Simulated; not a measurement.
# Ni2Fe4, r2SCAN: a self-consistent calculation at fixed positions

Program: an electronic-structure code (development build), plane waves with its own PAW datasets. The cell is a crystal's, with a point defect. It was generated, and needn't be a real material.

## Input

Lengths are in Å, energies in eV and positions fractional. Keys for the starting density, mixing and convergence are left out.

```yaml
crystal:
  lattice:
    - [-0.039902, 3.301094, 3.321097]
    - [3.258594, -0.001809, 3.283004]
    - [3.224517, 3.228925, 0.032268]
  atoms:
    - { symbol: Ni, position: [0.015208, 0.999869, 0.97363] }
    - { symbol: Fe, position: [0.233533, 0.242903, 0.265279] }
    - { symbol: Fe, position: [0.623016, 0.612496, 0.620436] }
    - { symbol: Fe, position: [0.126736, 0.616693, 0.62421] }
    - { symbol: Ni, position: [0.618553, 0.619466, 0.139689] }
    - { symbol: Fe, position: [0.623757, 0.123146, 0.625524] }
kpoints:
  mp_grid: { grid: [5, 5, 5], shift: [0.0, 0.0, 0.5] }
magnetization:
  spin_polarized: false
scf:
  occupations: { method: methfessel_paxton, width: 0.2395 }
  lower_state_search: "off"
hamiltonian:
  pseudopotentials: { kind: paw }
  xc: r2scan
basis:
  ecutwfc: 500
```

## Result

- Free energy: -29628.2685 eV per cell, -4938.0447 eV per atom (its zero depends on the PAW datasets)
- Energy extrapolated to zero smearing: -29628.2668 eV per cell
- Valence electrons: 100
- k-points at the start of the run: 63
- Spin: not polarised

Electrons near each atom are the smooth valence density's integral over a sphere (radii in Å: Ni 1.38, Fe 1.40). The spheres may overlap, only waves up to 11 Å⁻¹ are summed, and the values aren't ionic charges.

| Atom | Electrons |
|---|---|
| Ni 1 | 17.51 |
| Fe 2 | 15.55 |
| Fe 3 | 16.26 |
| Fe 4 | 16.19 |
| Ni 5 | 18.24 |
| Fe 6 | 16.23 |

Long-wave Fourier components of the smooth valence density, as its integral over the cell times exp(-iG·r), in electrons:

| h k l | d, Å | Re | Im |
|---|---|---|---|
| 1 0 0 | 3.835 | -4.14 | 4.76 |
| 0 1 0 | 3.776 | -5.50 | 5.36 |
| 1 1 1 | 3.773 | -6.12 | -5.13 |
| 0 0 1 | 3.724 | -4.31 | 5.07 |
| 1 1 0 | 3.285 | 3.70 | -5.22 |
| 1 0 1 | 3.265 | 3.52 | 3.08 |
| 0 1 1 | 3.261 | 4.71 | 5.22 |
| 2 1 1 | 2.341 | 23.6 | 0.09 |
| 1 -1 0 | 2.334 | 23.5 | -0.49 |
| 1 0 -1 | 2.316 | 18.6 | -2.58 |
| 1 2 1 | 2.313 | 23.5 | 0.75 |
| 0 1 -1 | 2.291 | 18.7 | -1.28 |
| 1 1 2 | 2.281 | 18.7 | 2.77 |
| 2 1 0 | 1.995 | 19.9 | 20.7 |

This state isn't known to be the ground state.
